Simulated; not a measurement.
# Th4Ag2, a composed functional: a self-consistent calculation at fixed positions

Program: an electronic-structure code (development build), plane waves with its own PAW datasets. The cell is strained, with displaced atoms. It was generated, and needn't be a real material.

## Input

Lengths are in Å, energies in eV and positions fractional. Keys for the starting density, mixing and convergence are left out.

```yaml
crystal:
  lattice:
    - [0.074013, -0.129562, 5.926236]
    - [3.878029, -3.976227, 3.095334]
    - [3.752343, 3.924554, -2.999196]
  atoms:
    - { symbol: Th, position: [0.66331, 0.480714, 0.785606] }
    - { symbol: Th, position: [0.21168, 0.186244, 0.571821] }
    - { symbol: Th, position: [0.345233, 0.551922, 0.197216] }
    - { symbol: Th, position: [0.798804, 0.809615, 0.508242] }
    - { symbol: Ag, position: [0.223973, 0.034866, 0.987995] }
    - { symbol: Ag, position: [0.778265, 0.95861, 0.044522] }
kpoints:
  mp_grid: { grid: [3, 2, 2], shift: [0, 0, 0] }
magnetization:
  spin_polarized: false
scf:
  occupations: { method: fermi_dirac }
hamiltonian:
  pseudopotentials: { kind: paw }
  xc:
    exchange: pbe
    correlation: pbe
    exx: { coeff: 0.125, omega: 0.101 }
basis:
  ecutwfc: 420
```

## Result

The hybrid ran on the mesh above. Its free energy and density were then corrected to a 4×4×4 mesh, by adding the change that a PBE run showed between the two meshes.

- Free energy: -68122.9326 eV per cell, -11353.8221 eV per atom (its zero depends on the PAW datasets)
- Valence electrons: 86
- k-points at the start of the run: 8
- Spin: not polarised

Electrons near each atom are the smooth valence density's integral over a sphere (radii in Å: Th 1.40, Ag 1.40). The spheres may overlap, only waves up to 11 Å⁻¹ are summed, and the values aren't ionic charges.

| Atom | Electrons |
|---|---|
| Th 1 | 8.55 |
| Th 2 | 8.55 |
| Th 3 | 8.54 |
| Th 4 | 8.55 |
| Ag 5 | 18.20 |
| Ag 6 | 18.21 |

Long-wave Fourier components of the smooth valence density, as the integral over the cell of the density times exp(-iG·r), in electrons:

| h k l | d, Å | Re | Im |
|---|---|---|---|
| 0 1 0 | 5.476 | 22.5 | 2.41 |
| 0 0 1 | 5.408 | 21.3 | 0.94 |
| 1 1 -1 | 4.810 | -5.33 | 2.65 |
| 1 1 0 | 4.734 | -3.43 | -1.19 |
| 1 0 -1 | 4.622 | 2.91 | -2.24 |
| 1 0 0 | 4.613 | 1.48 | 0.07 |
| 0 1 -1 | 3.883 | 15.1 | 2.49 |
| 0 1 1 | 3.814 | 26.5 | -1.89 |
| 1 2 -1 | 3.067 | -2.73 | -0.45 |
| 1 2 0 | 3.030 | -20.6 | 1.28 |
| 1 1 -2 | 3.012 | -20.5 | -2.29 |
| 2 1 -1 | 2.960 | -11.4 | -2.92 |
| 1 1 1 | 2.957 | 15.1 | -2.44 |
| 1 0 -2 | 2.949 | 5.76 | 0.28 |

This state isn't known to be the ground state.
